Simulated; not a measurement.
# Sc3FeC4, a composed functional: a self-consistent calculation at fixed positions

Program: an electronic-structure code (development build), plane waves with its own PAW datasets. The cell is a crystal's, with a point defect. It was generated, and needn't be a real material.

## Input

Lengths are in Å, energies in eV and positions fractional. Keys for the starting density, mixing and convergence are left out.

```yaml
crystal:
  lattice:
    - [-0.01493, 4.4215, -0.018383]
    - [3.334591, -0.011478, -0.005377]
    - [1.669483, 2.230383, -5.996566]
  atoms:
    - { symbol: Sc, position: [0.004031, 0.504955, 0.998543] }
    - { symbol: Sc, position: [0.505645, 0.982414, 0.000896] }
    - { symbol: Sc, position: [0.816735, 0.782006, 0.369331] }
    - { symbol: Fe, position: [0.17695, 0.203613, 0.623522] }
    - { symbol: C, position: [0.464655, 0.592087, 0.739072] }
    - { symbol: C, position: [0.780557, 0.636969, 0.752305] }
    - { symbol: C, position: [0.526121, 0.33667, 0.251996] }
    - { symbol: C, position: [0.182004, 0.35518, 0.264757] }
kpoints:
  mp_grid: { grid: [3, 4, 2], shift: [0, 0, 0] }
magnetization:
  spin_polarized: false
scf:
  occupations: { method: fermi_dirac }
hamiltonian:
  pseudopotentials: { kind: paw }
  xc: { preset: r2scan0, exx: 0.196 }
basis:
  ecutwfc: 500
```

## Result

The hybrid ran on the mesh above. Its free energy and density were then corrected to a 4×6×3 mesh, by adding the change that an r2SCAN run showed between the two meshes.

- Free energy: -11908.5655 eV per cell, -1488.5707 eV per atom (its zero depends on the PAW datasets)
- Valence electrons: 65
- k-points at the start of the run: 14
- Spin: not polarised

Electrons near each atom are the smooth valence density's integral over a sphere (radii in Å: Sc 1.40, Fe 1.40, C 1.06). The spheres may overlap, only waves up to 11 Å⁻¹ are summed, and the values aren't ionic charges.

| Atom | Electrons |
|---|---|
| Sc 1 | 10.49 |
| Sc 2 | 10.07 |
| Sc 3 | 9.90 |
| Fe 4 | 15.57 |
| C 5 | 4.13 |
| C 6 | 4.15 |
| C 7 | 4.09 |
| C 8 | 4.15 |

Long-wave Fourier components of the smooth valence density, as its integral over the cell times exp(-iG·r), in electrons:

| h k l | d, Å | Re | Im |
|---|---|---|---|
| 0 0 1 | 5.984 | 1.45 | 3.43 |
| 1 0 1 | 4.159 | 2.93 | 5.20 |
| 1 0 0 | 4.136 | 5.11 | -4.48 |
| 0 1 1 | 3.215 | 2.16 | 5.17 |
| 0 1 0 | 3.209 | -2.02 | -4.75 |
| 0 0 2 | 2.992 | 2.93 | -4.85 |
| 1 0 2 | 2.974 | -12.6 | -2.42 |
| 1 0 -1 | 2.950 | -13.0 | 2.43 |
| 1 -1 0 | 2.671 | 9.02 | 1.16 |
| 1 1 1 | 2.654 | 8.45 | 1.44 |
| 0 1 2 | 2.563 | -9.87 | -1.18 |
| 0 1 -1 | 2.554 | -7.81 | 3.79 |
| 1 -1 1 | 2.441 | -22.9 | 4.17 |
| 1 -1 -1 | 2.437 | -19.0 | -4.09 |

This state isn't known to be the ground state.
